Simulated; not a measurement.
# AlSbN4, r2SCAN: a self-consistent calculation at fixed positions

Program: an electronic-structure code (development build), plane waves with its own PAW datasets. The cell is a known structure type with other elements put in, at an estimated volume. It was generated, and needn't be a real material.

## Input

Lengths are in Å, energies in eV and positions fractional. Keys for the starting density, mixing and convergence are left out.

```yaml
crystal:
  lattice:
    - [-2.565988, 2.565988, 3.477175]
    - [2.565988, -2.565988, 3.477175]
    - [2.565988, 2.565988, -3.477175]
  atoms:
    - { symbol: Al, position: [0.0, 0.0, 0.0] }
    - { symbol: Sb, position: [0.25, 0.75, 0.5] }
    - { symbol: "N", position: [0.389, 0.35, 0.503] }
    - { symbol: "N", position: [0.65, 0.153, 0.039] }
    - { symbol: "N", position: [0.847, 0.886, 0.497] }
    - { symbol: "N", position: [0.114, 0.611, 0.961] }
kpoints:
  mp_grid: { grid: [4, 4, 5], shift: [0.5, 0.5, 0.5] }
magnetization:
  spin_polarized: false
scf:
  occupations: { method: fermi_dirac }
  lower_state_search: "off"
hamiltonian:
  pseudopotentials: { kind: paw }
  xc: r2scan
basis:
  ecutwfc: 500
```

## Result

- Free energy: -8568.6366 eV per cell, -1428.1061 eV per atom (its zero depends on the PAW datasets)
- Energy extrapolated to zero smearing: -8568.5372 eV per cell
- Valence electrons: 38
- k-points at the start of the run: 40
- Spin: not polarised

Electrons near each atom are the smooth valence density's integral over a sphere (radii in Å: Al 1.40, Sb 1.40, N 1.02). The spheres may overlap, only waves up to 11 Å⁻¹ are summed, and the values aren't ionic charges.

| Atom | Electrons |
|---|---|
| Al 1 | 2.69 |
| Sb 2 | 13.14 |
| N 3 | 4.51 |
| N 4 | 4.51 |
| N 5 | 4.51 |
| N 6 | 4.51 |

Long-wave Fourier components of the smooth valence density, as its integral over the cell times exp(-iG·r), in electrons:

| h k l | d, Å | Re | Im |
|---|---|---|---|
| 0 1 0 | 4.129 | 0.93 | 9.36 |
| 0 1 -1 | 4.129 | 0.93 | -9.36 |
| 1 0 0 | 4.129 | 0.93 | -9.36 |
| 1 0 -1 | 4.129 | 0.93 | 9.36 |
| 0 0 1 | 3.629 | -9.32 | 0.00 |
| 1 -1 0 | 3.629 | -9.32 | 0.00 |
| 1 1 -1 | 3.477 | -7.67 | 0.00 |
| 1 -1 1 | 2.566 | -3.16 | 0.00 |
| 1 -1 -1 | 2.566 | -3.16 | 0.00 |
| 0 2 -1 | 2.511 | 7.73 | -11.0 |
| 1 1 0 | 2.511 | 7.73 | 11.0 |
| 1 1 -2 | 2.511 | 7.73 | 11.0 |
| 2 0 -1 | 2.511 | 7.73 | -11.0 |
| 0 1 1 | 2.179 | -1.63 | -7.33 |

This state isn't known to be the ground state.
